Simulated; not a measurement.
# Ce4C2I6, r2SCAN: a self-consistent calculation at fixed positions

Program: an electronic-structure code (development build), plane waves with its own PAW datasets. The cell is a known structure type with other elements put in, then strained and with its atoms displaced. It was generated, and needn't be a real material.

## Input

Lengths are in Å, energies in eV and positions fractional. Keys for the starting density, mixing and convergence are left out.

```yaml
crystal:
  lattice:
    - [0.038858, -0.087429, 6.598435]
    - [7.55127, -3.440476, 3.391322]
    - [7.702829, 3.816377, -3.305233]
  atoms:
    - { symbol: Ce, position: [0.182957, 0.907862, 0.273596] }
    - { symbol: Ce, position: [0.82504, 0.086267, 0.733244] }
    - { symbol: Ce, position: [0.324763, 0.258366, 0.925632] }
    - { symbol: Ce, position: [0.687454, 0.717726, 0.098432] }
    - { symbol: C, position: [0.264748, 0.009066, 0.997347] }
    - { symbol: C, position: [0.74877, 0.002059, 0.008292] }
    - { symbol: I, position: [0.737761, 0.493394, 0.509748] }
    - { symbol: I, position: [0.25276, 0.498236, 0.498003] }
    - { symbol: I, position: [0.317265, 0.983842, 0.612615] }
    - { symbol: I, position: [0.711595, 0.011354, 0.394711] }
    - { symbol: I, position: [0.162229, 0.62782, 0.983878] }
    - { symbol: I, position: [0.816377, 0.379293, 0.018781] }
kpoints:
  mp_grid: { grid: [4, 3, 3], shift: [0.0, 0.0, 0.0] }
magnetization:
  spin_polarized: false
scf:
  occupations: { method: fermi_dirac }
  lower_state_search: standard
hamiltonian:
  pseudopotentials: { kind: paw }
  xc: r2scan
basis:
  ecutwfc: 500
```

## Result

- Free energy: -72041.8167 eV per cell, -6003.4847 eV per atom (its zero depends on the PAW datasets)
- Energy extrapolated to zero smearing: -72041.4362 eV per cell
- Valence electrons: 158
- k-points at the start of the run: 19
- Spin: not polarised

Electrons near each atom are the smooth valence density's integral over a sphere (radii in Å: Ce 1.40, C 1.06, I 1.40). The spheres may overlap, only waves up to 11 Å⁻¹ are summed, and the values aren't ionic charges.

| Atom | Electrons |
|---|---|
| Ce 1 | 9.30 |
| Ce 2 | 9.30 |
| Ce 3 | 9.40 |
| Ce 4 | 9.29 |
| C 5 | 3.64 |
| C 6 | 3.58 |
| I 7 | 15.29 |
| I 8 | 15.27 |
| I 9 | 15.16 |
| I 10 | 15.16 |
| I 11 | 15.20 |
| I 12 | 15.19 |

Long-wave Fourier components of the smooth valence density, as its integral over the cell times exp(-iG·r), in electrons:

| h k l | d, Å | Re | Im |
|---|---|---|---|
| 0 1 1 | 7.619 | 5.28 | 0.56 |
| 0 0 1 | 6.613 | -1.95 | -0.29 |
| 0 1 0 | 6.356 | -0.11 | -0.02 |
| 1 1 0 | 6.081 | 2.70 | 0.42 |
| 1 0 -1 | 6.026 | 2.66 | 1.06 |
| 1 1 -1 | 4.919 | -4.73 | 0.32 |
| 1 0 0 | 4.787 | 2.38 | 1.71 |
| 0 1 2 | 4.247 | -35.3 | 0.15 |
| 1 0 -2 | 4.182 | 2.11 | -2.40 |
| 1 1 1 | 4.135 | 1.68 | -1.06 |
| 1 2 0 | 4.085 | -6.72 | 0.77 |
| 1 2 1 | 4.049 | -1.19 | -1.66 |
| 0 2 1 | 4.046 | -38.9 | -2.38 |
| 1 -1 -2 | 4.000 | 1.33 | -3.33 |

This state isn't known to be the ground state.
